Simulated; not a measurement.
# S4Zn4P6, r2SCAN: a self-consistent calculation at fixed positions

Program: an electronic-structure code (development build), plane waves with its own PAW datasets. The cell is a known structure type with other elements put in, at an estimated volume. It was generated, and needn't be a real material.

## Input

Lengths are in Å, energies in eV and positions fractional. Keys for the starting density, mixing and convergence are left out.

```yaml
crystal:
  lattice:
    - [0.0, 3.849993, 0.0]
    - [7.301002, -1.924996, 0.0]
    - [-0.868769, 1.924996, -8.646172]
  atoms:
    - { symbol: S, position: [0.26968, 0.87225, 0.33289] }
    - { symbol: S, position: [0.73032, 0.12775, 0.66711] }
    - { symbol: S, position: [0.39134, 0.73487, 0.95219] }
    - { symbol: S, position: [0.60866, 0.26513, 0.04781] }
    - { symbol: Zn, position: [0.04032, 0.76446, 0.68382] }
    - { symbol: Zn, position: [0.95968, 0.23554, 0.31618] }
    - { symbol: Zn, position: [0.40964, 0.47103, 0.65175] }
    - { symbol: Zn, position: [0.59036, 0.52897, 0.34825] }
    - { symbol: P, position: [0.0711, 0.0251, 0.8829] }
    - { symbol: P, position: [0.9289, 0.9749, 0.1171] }
    - { symbol: P, position: [0.151, 0.5058, 0.2038] }
    - { symbol: P, position: [0.849, 0.4942, 0.7962] }
    - { symbol: P, position: [0.3875, 0.2349, 0.4599] }
    - { symbol: P, position: [0.6125, 0.7651, 0.5401] }
kpoints:
  mp_grid: { grid: [5, 3, 2], shift: [0.0, 0.0, 0.5] }
magnetization:
  spin_polarized: false
scf:
  occupations: { method: fermi_dirac }
  lower_state_search: "off"
hamiltonian:
  pseudopotentials: { kind: paw }
  xc: r2scan
basis:
  ecutwfc: 500
```

## Result

- Free energy: -21473.1457 eV per cell, -1533.7961 eV per atom (its zero depends on the PAW datasets)
- Energy extrapolated to zero smearing: -21473.0282 eV per cell
- Valence electrons: 102
- k-points at the start of the run: 15
- Spin: not polarised

Electrons near each atom are the smooth valence density's integral over a sphere (radii in Å: S 1.32, Zn 1.40, P 1.39). The spheres may overlap, only waves up to 11 Å⁻¹ are summed, and the values aren't ionic charges.

| Atom | Electrons |
|---|---|
| S 1 | 5.03 |
| S 2 | 5.03 |
| S 3 | 5.02 |
| S 4 | 5.02 |
| Zn 5 | 11.67 |
| Zn 6 | 11.67 |
| Zn 7 | 11.72 |
| Zn 8 | 11.72 |
| P 9 | 4.38 |
| P 10 | 4.38 |
| P 11 | 4.46 |
| P 12 | 4.46 |
| P 13 | 4.62 |
| P 14 | 4.62 |

Long-wave Fourier components of the smooth valence density, as its integral over the cell times exp(-iG·r), in electrons:

| h k l | d, Å | Re | Im |
|---|---|---|---|
| 0 0 1 | 8.646 | -16.9 | 0.00 |
| 0 1 0 | 7.264 | -13.0 | 0.00 |
| 0 1 -1 | 5.858 | 23.8 | 0.00 |
| 0 1 1 | 5.307 | -4.13 | 0.00 |
| 0 0 2 | 4.323 | -16.4 | 0.00 |
| 0 1 -2 | 3.890 | 1.58 | 0.00 |
| 1 -1 1 | 3.658 | -0.37 | 0.00 |
| 1 0 0 | 3.658 | -0.38 | 0.00 |
| 0 2 0 | 3.632 | -3.22 | 0.00 |
| 1 -1 0 | 3.619 | 9.45 | 0.00 |
| 1 0 1 | 3.619 | 9.45 | 0.00 |
| 0 1 2 | 3.562 | 12.5 | 0.00 |
| 0 2 -1 | 3.475 | 2.34 | 0.00 |
| 0 2 1 | 3.235 | -2.37 | 0.00 |

This state isn't known to be the ground state.
